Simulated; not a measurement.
# Rb2TeBr6, PBE: a self-consistent calculation at fixed positions

Program: an electronic-structure code (development build), plane waves with its own PAW datasets. The cell is a known structure type with other elements put in, at an estimated volume. It was generated, and needn't be a real material.

## Input

Lengths are in Å, energies in eV and positions fractional. Keys for the starting density, mixing and convergence are left out.

```yaml
crystal:
  lattice:
    - [0.0, 5.394449, 5.394449]
    - [5.394449, 0.0, 5.394449]
    - [5.394449, 5.394449, 0.0]
  atoms:
    - { symbol: Rb, position: [0.25, 0.25, 0.25] }
    - { symbol: Rb, position: [0.75, 0.75, 0.75] }
    - { symbol: Te, position: [0.0, 0.0, 0.0] }
    - { symbol: Br, position: [0.7532, 0.2468, 0.2468] }
    - { symbol: Br, position: [0.2468, 0.7532, 0.2468] }
    - { symbol: Br, position: [0.2468, 0.7532, 0.7532] }
    - { symbol: Br, position: [0.7532, 0.2468, 0.7532] }
    - { symbol: Br, position: [0.2468, 0.2468, 0.7532] }
    - { symbol: Br, position: [0.7532, 0.7532, 0.2468] }
kpoints:
  mp_grid: { grid: [3, 3, 3], shift: [0.0, 0.0, 0.0] }
magnetization:
  spin_polarized: false
scf:
  occupations: { method: fermi_dirac }
  lower_state_search: "off"
hamiltonian:
  pseudopotentials: { kind: paw }
  xc: pbe
basis:
  ecutwfc: 420
```

## Result

- Free energy: -30223.1004 eV per cell, -3358.1223 eV per atom (its zero depends on the PAW datasets)
- Energy extrapolated to zero smearing: -30223.1004 eV per cell
- Valence electrons: 76
- k-points at the start of the run: 4
- Spin: not polarised

Electrons near each atom are the smooth valence density's integral over a sphere (radii in Å: Rb 1.40, Te 1.40, Br 1.40). The spheres may overlap, only waves up to 11 Å⁻¹ are summed, and the values aren't ionic charges.

| Atom | Electrons |
|---|---|
| Rb 1 | 7.43 |
| Rb 2 | 7.43 |
| Te 3 | 13.91 |
| Br 4 | 6.07 |
| Br 5 | 6.07 |
| Br 6 | 6.07 |
| Br 7 | 6.07 |
| Br 8 | 6.07 |
| Br 9 | 6.07 |

Long-wave Fourier components of the smooth valence density, as its integral over the cell times exp(-iG·r), in electrons:

| h k l | d, Å | Re | Im |
|---|---|---|---|
| 0 0 1 | 6.229 | 14.3 | 0.00 |
| 0 1 0 | 6.229 | 14.3 | 0.00 |
| 1 0 0 | 6.229 | 14.3 | 0.00 |
| 1 1 1 | 6.229 | 14.3 | 0.00 |
| 0 1 1 | 5.394 | 10.3 | 0.00 |
| 1 0 1 | 5.394 | 10.3 | 0.00 |
| 1 1 0 | 5.394 | 10.3 | 0.00 |
| 0 1 -1 | 3.814 | 13.4 | 0.00 |
| 1 0 -1 | 3.814 | 13.4 | 0.00 |
| 1 1 2 | 3.814 | 13.4 | 0.00 |
| 1 -1 0 | 3.814 | 13.4 | 0.00 |
| 1 2 1 | 3.814 | 13.4 | 0.00 |
| 2 1 1 | 3.814 | 13.4 | 0.00 |
| 0 1 2 | 3.253 | 9.70 | 0.00 |

This state isn't known to be the ground state.
